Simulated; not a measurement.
# PuSb, PBE +U: a self-consistent calculation at fixed positions

Program: an electronic-structure code (development build), plane waves with its own PAW datasets. The cell is a known structure type with other elements put in, at an estimated volume. It was generated, and needn't be a real material.

## Input

Lengths are in Å, energies in eV and positions fractional. Keys for the starting density, mixing and convergence are left out.

```yaml
crystal:
  lattice:
    - [0.0, 3.17485032, 3.17485032]
    - [3.17485032, 0.0, 3.17485032]
    - [3.17485032, 3.17485032, 0.0]
  atoms:
    - { symbol: Pu, position: [0.0, 0.0, 0.0], spin: 5.0 }
    - { symbol: Sb, position: [0.5, 0.5, 0.5] }
kpoints:
  mp_grid: { grid: [5, 5, 5], shift: [0.0, 0.0, 0.0] }
magnetization:
  spin_polarized: true
scf:
  occupations: { method: gaussian, width: 0.0135 }
hamiltonian:
  pseudopotentials: { kind: paw }
  xc: pbe
  hubbard:
    projectors: all-electron-ortho-atomic
    sites: [{ species: Pu, l: f, u_eff: 2.87 }]
basis:
  ecutwfc: 420
```

## Result

- Free energy: -21556.8978 eV per cell, -10778.4489 eV per atom (its zero depends on the PAW datasets)
- Energy extrapolated to zero smearing: -21556.8977 eV per cell
- Valence electrons: 31
- k-points at the start of the run: 63 (the crystal's symmetry wasn't imposed)
- Spin: collinear
- Total spin moment of the cell: about 5.0 μB

Electrons near each atom are the smooth valence density's integral over a sphere (radii in Å: Pu 1.40, Sb 1.40). The spheres may overlap, only waves up to 11 Å⁻¹ are summed, and the values aren't ionic charges. The spin moments are the program's own, from other spheres that don't overlap.

| Atom | Electrons | Spin moment, μB |
|---|---|---|
| Pu 1 | 13.14 | 4.89 |
| Sb 2 | 13.30 | -0.12 |

Eigenvalues of the Hubbard occupation matrices (spin up; spin down):

- Pu 1 5f: 0.06 0.06 0.98 0.99 0.99 0.99 1.00; 0.00 0.01 0.01 0.01 0.01 0.02 0.02

Long-wave Fourier components of the smooth valence density, as the integral over the cell of the density times exp(-iG·r), in electrons:

| h k l | d, Å | Re | Im |
|---|---|---|---|
| 0 1 0 | 3.666 | -1.14 | 0.00 |
| 1 0 0 | 3.666 | -1.14 | 0.00 |
| 0 0 1 | 3.666 | -1.14 | 0.00 |
| 1 1 1 | 3.666 | -1.14 | 0.00 |
| 0 1 1 | 3.175 | 17.2 | 0.00 |
| 1 0 1 | 3.175 | 17.2 | 0.00 |
| 1 1 0 | 3.175 | 17.3 | 0.00 |
| 0 1 -1 | 2.245 | 11.3 | 0.00 |
| 1 0 -1 | 2.245 | 11.3 | 0.00 |
| 1 2 1 | 2.245 | 11.3 | 0.00 |
| 1 -1 0 | 2.245 | 11.3 | 0.00 |
| 2 1 1 | 2.245 | 11.3 | 0.00 |
| 1 1 2 | 2.245 | 11.3 | 0.00 |
| 1 2 0 | 1.915 | -2.28 | 0.00 |

This state isn't known to be the ground state. An open f shell has many self-consistent states, and a run often ends in a higher one.
